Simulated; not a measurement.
# S2Pb2Hf2, r2SCANh: a self-consistent calculation at fixed positions

Program: an electronic-structure code (development build), plane waves with its own PAW datasets. The cell is a known structure type with other elements put in, then strained and with its atoms displaced. It was generated, and needn't be a real material.

## Input

Lengths are in Å, energies in eV and positions fractional. Keys for the starting density, mixing and convergence are left out.

```yaml
crystal:
  lattice:
    - [3.938116, 0.000399, -0.00064]
    - [0.000399, 3.945493, -0.002969]
    - [-0.001421, -0.006598, 8.761061]
  atoms:
    - { symbol: S, position: [0.978404, 0.516235, 0.620241] }
    - { symbol: S, position: [0.524631, 0.954365, 0.40279] }
    - { symbol: Pb, position: [0.894258, 0.9994, 0.987156] }
    - { symbol: Pb, position: [0.50006, 0.561369, 0.004778] }
    - { symbol: Hf, position: [0.978446, 0.495573, 0.260412] }
    - { symbol: Hf, position: [0.496284, 0.060474, 0.696778] }
kpoints:
  mp_grid: { grid: [3, 3, 1], shift: [0, 0, 0] }
magnetization:
  spin_polarized: false
scf:
  occupations: { method: gaussian, width: 0.0383 }
hamiltonian:
  pseudopotentials: { kind: paw }
  xc: r2scanh
basis:
  ecutwfc: 500
```

## Result

The hybrid ran on the mesh above. Its free energy and density were then corrected to a 5×5×2 mesh, by adding the change that an r2SCAN run showed between the two meshes.

- Free energy: -57114.0136 eV per cell, -9519.0023 eV per atom (its zero depends on the PAW datasets)
- Valence electrons: 92
- k-points at the start of the run: 5
- Spin: not polarised

Electrons near each atom are the smooth valence density's integral over a sphere (radii in Å: S 1.32, Pb 1.40, Hf 1.40). The spheres may overlap, only waves up to 11 Å⁻¹ are summed, and the values aren't ionic charges.

| Atom | Electrons |
|---|---|
| S 1 | 5.31 |
| S 2 | 5.30 |
| Pb 3 | 12.58 |
| Pb 4 | 12.60 |
| Hf 5 | 23.62 |
| Hf 6 | 23.64 |

Long-wave Fourier components of the smooth valence density, as its integral over the cell times exp(-iG·r), in electrons:

| h k l | d, Å | Re | Im |
|---|---|---|---|
| 0 0 1 | 8.761 | 7.58 | -0.05 |
| 0 0 2 | 4.380 | -15.3 | -9.46 |
| 0 1 0 | 3.946 | -0.90 | -2.96 |
| 1 0 0 | 3.938 | -2.15 | 9.21 |
| 0 1 -1 | 3.599 | -10.9 | -28.0 |
| 0 1 1 | 3.595 | 2.44 | 37.3 |
| 1 0 -1 | 3.592 | 0.93 | 36.5 |
| 1 0 1 | 3.591 | 6.04 | -27.3 |
| 0 1 -2 | 2.934 | 9.76 | 14.0 |
| 0 1 2 | 2.929 | 1.45 | 2.96 |
| 1 0 -2 | 2.929 | -4.40 | -6.53 |
| 1 0 2 | 2.928 | -6.98 | 11.7 |
| 0 0 3 | 2.920 | 33.8 | 8.02 |
| 1 1 0 | 2.788 | -24.2 | 4.41 |

This state isn't known to be the ground state.
